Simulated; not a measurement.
# W2Hg2O8, a composed functional: a self-consistent calculation at fixed positions

Program: an electronic-structure code (development build), plane waves with its own PAW datasets. The cell matches entry 2012578 of the Crystallography Open Database, at 0.981 times its volume per atom.

## Input

Lengths are in Å, energies in eV and positions fractional. Keys for the starting density, mixing and convergence are left out.

```yaml
crystal:
  lattice:
    - [5.6536882, 2.98503568, 0.0]
    - [5.6536882, -2.98503568, 0.0]
    - [2.01445217, 0.0, -4.69961993]
  atoms:
    - { symbol: W, position: [0.1868, 0.8132, 0.75] }
    - { symbol: W, position: [0.8132, 0.1868, 0.25] }
    - { symbol: Hg, position: [0.5, 0.0, 0.0] }
    - { symbol: Hg, position: [0.0, 0.5, 0.5] }
    - { symbol: O, position: [0.1884, 0.0048, 0.9709] }
    - { symbol: O, position: [0.9952, 0.8116, 0.5291] }
    - { symbol: O, position: [0.8116, 0.9952, 0.0291] }
    - { symbol: O, position: [0.0048, 0.1884, 0.4709] }
    - { symbol: O, position: [0.4811, 0.7491, 0.5277] }
    - { symbol: O, position: [0.2509, 0.5189, 0.9723] }
    - { symbol: O, position: [0.5189, 0.2509, 0.4723] }
    - { symbol: O, position: [0.7491, 0.4811, 0.0277] }
kpoints:
  mp_grid: { grid: [4, 4, 4], shift: [0.5, 0.5, 0.5] }
magnetization:
  spin_polarized: false
scf:
  occupations: { method: fermi_dirac }
  lower_state_search: "off"
hamiltonian:
  pseudopotentials: { kind: paw }
  xc: { exchange: { pbe: 0.68, b88: 0.32 }, correlation: pbe }
basis:
  ecutwfc: 420
```

## Result

- Free energy: -52988.0978 eV per cell, -4415.6748 eV per atom (its zero depends on the PAW datasets)
- Energy extrapolated to zero smearing: -52988.0978 eV per cell
- Valence electrons: 116
- k-points at the start of the run: 20
- Spin: not polarised

Electrons near each atom are the smooth valence density's integral over a sphere (radii in Å: W 1.40, Hg 1.40, O 0.95). The spheres may overlap, only waves up to 11 Å⁻¹ are summed, and the values aren't ionic charges.

| Atom | Electrons |
|---|---|
| W 1 | 13.94 |
| W 2 | 13.94 |
| Hg 3 | 18.62 |
| Hg 4 | 18.62 |
| O 5 | 5.79 |
| O 6 | 5.79 |
| O 7 | 5.79 |
| O 8 | 5.79 |
| O 9 | 5.78 |
| O 10 | 5.78 |
| O 11 | 5.78 |
| O 12 | 5.78 |

Long-wave Fourier components of the smooth valence density, as its integral over the cell times exp(-iG·r), in electrons:

| h k l | d, Å | Re | Im |
|---|---|---|---|
| 1 1 0 | 5.196 | -1.58 | 0.00 |
| 1 0 0 | 5.177 | 12.3 | 0.00 |
| 0 1 0 | 5.177 | 12.3 | 0.00 |
| 0 1 1 | 3.879 | 5.62 | 0.00 |
| 1 0 1 | 3.879 | -5.62 | 0.00 |
| 1 0 -1 | 3.183 | -39.9 | 0.00 |
| 0 1 -1 | 3.183 | 39.9 | 0.00 |
| 2 1 1 | 3.039 | 38.4 | 0.00 |
| 1 2 1 | 3.039 | -38.4 | 0.00 |
| 2 1 0 | 2.996 | 8.48 | 0.00 |
| 1 2 0 | 2.996 | 8.48 | 0.00 |
| 1 -1 0 | 2.985 | -29.6 | 0.00 |
| 2 2 0 | 2.598 | 6.28 | 0.00 |
| 2 0 0 | 2.588 | 15.4 | 0.00 |

This state isn't known to be the ground state.
